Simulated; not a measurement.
# Mn2P2Li2Te, PBE: a self-consistent calculation at fixed positions

Program: an electronic-structure code (development build), plane waves with its own PAW datasets. The cell is a crystal's, with a point defect. It was generated, and needn't be a real material.

## Input

Lengths are in Å, energies in eV and positions fractional. Keys for the starting density, mixing and convergence are left out.

```yaml
crystal:
  lattice:
    - [4.499777, -0.064977, 0.044001]
    - [-0.064977, 4.793974, -0.040406]
    - [0.06342, -0.058238, 6.554679]
  atoms:
    - { symbol: Mn, position: [0.979472, 0.954904, 0.987255] }
    - { symbol: Mn, position: [0.49902, 0.482852, 0.01106] }
    - { symbol: P, position: [0.988599, 0.485131, 0.769612] }
    - { symbol: P, position: [0.493611, 0.003817, 0.256394] }
    - { symbol: Li, position: [0.995271, 0.997031, 0.473688] }
    - { symbol: Li, position: [0.50216, 0.468839, 0.528028] }
    - { symbol: Te, position: [0.973505, 0.43941, 0.223495] }
kpoints:
  mp_grid: { grid: [4, 4, 3], shift: [0.5, 0.5, 0.0] }
magnetization:
  spin_polarized: false
scf:
  occupations: { method: methfessel_paxton, width: 0.0271 }
  lower_state_search: "off"
hamiltonian:
  pseudopotentials: { kind: paw }
  xc: pbe
basis:
  ecutwfc: 420
```

## Result

- Free energy: -16695.8471 eV per cell, -2385.1210 eV per atom (its zero depends on the PAW datasets)
- Energy extrapolated to zero smearing: -16695.8469 eV per cell
- Valence electrons: 62
- k-points at the start of the run: 24
- Spin: not polarised

Electrons near each atom are the smooth valence density's integral over a sphere (radii in Å: Mn 1.40, P 1.39, Li 1.40, Te 1.40). The spheres may overlap, only waves up to 11 Å⁻¹ are summed, and the values aren't ionic charges.

| Atom | Electrons |
|---|---|
| Mn 1 | 14.03 |
| Mn 2 | 14.18 |
| P 3 | 4.25 |
| P 4 | 4.20 |
| Li 5 | 2.62 |
| Li 6 | 2.54 |
| Te 7 | 14.16 |

Long-wave Fourier components of the smooth valence density, as its integral over the cell times exp(-iG·r), in electrons:

| h k l | d, Å | Re | Im |
|---|---|---|---|
| 0 0 1 | 6.553 | 25.0 | -13.7 |
| 0 1 0 | 4.792 | -12.1 | -3.30 |
| 1 0 0 | 4.498 | 11.9 | 3.78 |
| 0 1 -1 | 3.900 | 1.61 | -4.23 |
| 0 1 1 | 3.837 | -6.80 | 7.67 |
| 1 0 1 | 3.742 | 3.44 | -2.90 |
| 1 0 -1 | 3.676 | 0.63 | 6.24 |
| 1 -1 0 | 3.326 | 11.4 | -1.14 |
| 0 0 2 | 3.276 | 11.4 | -2.46 |
| 1 1 0 | 3.235 | 11.9 | 0.44 |
| 1 -1 1 | 2.997 | 17.3 | 7.06 |
| 1 -1 -1 | 2.935 | 13.3 | -10.8 |
| 1 1 1 | 2.904 | 9.76 | 11.7 |
| 1 1 -1 | 2.898 | 19.2 | -3.62 |

This state isn't known to be the ground state.
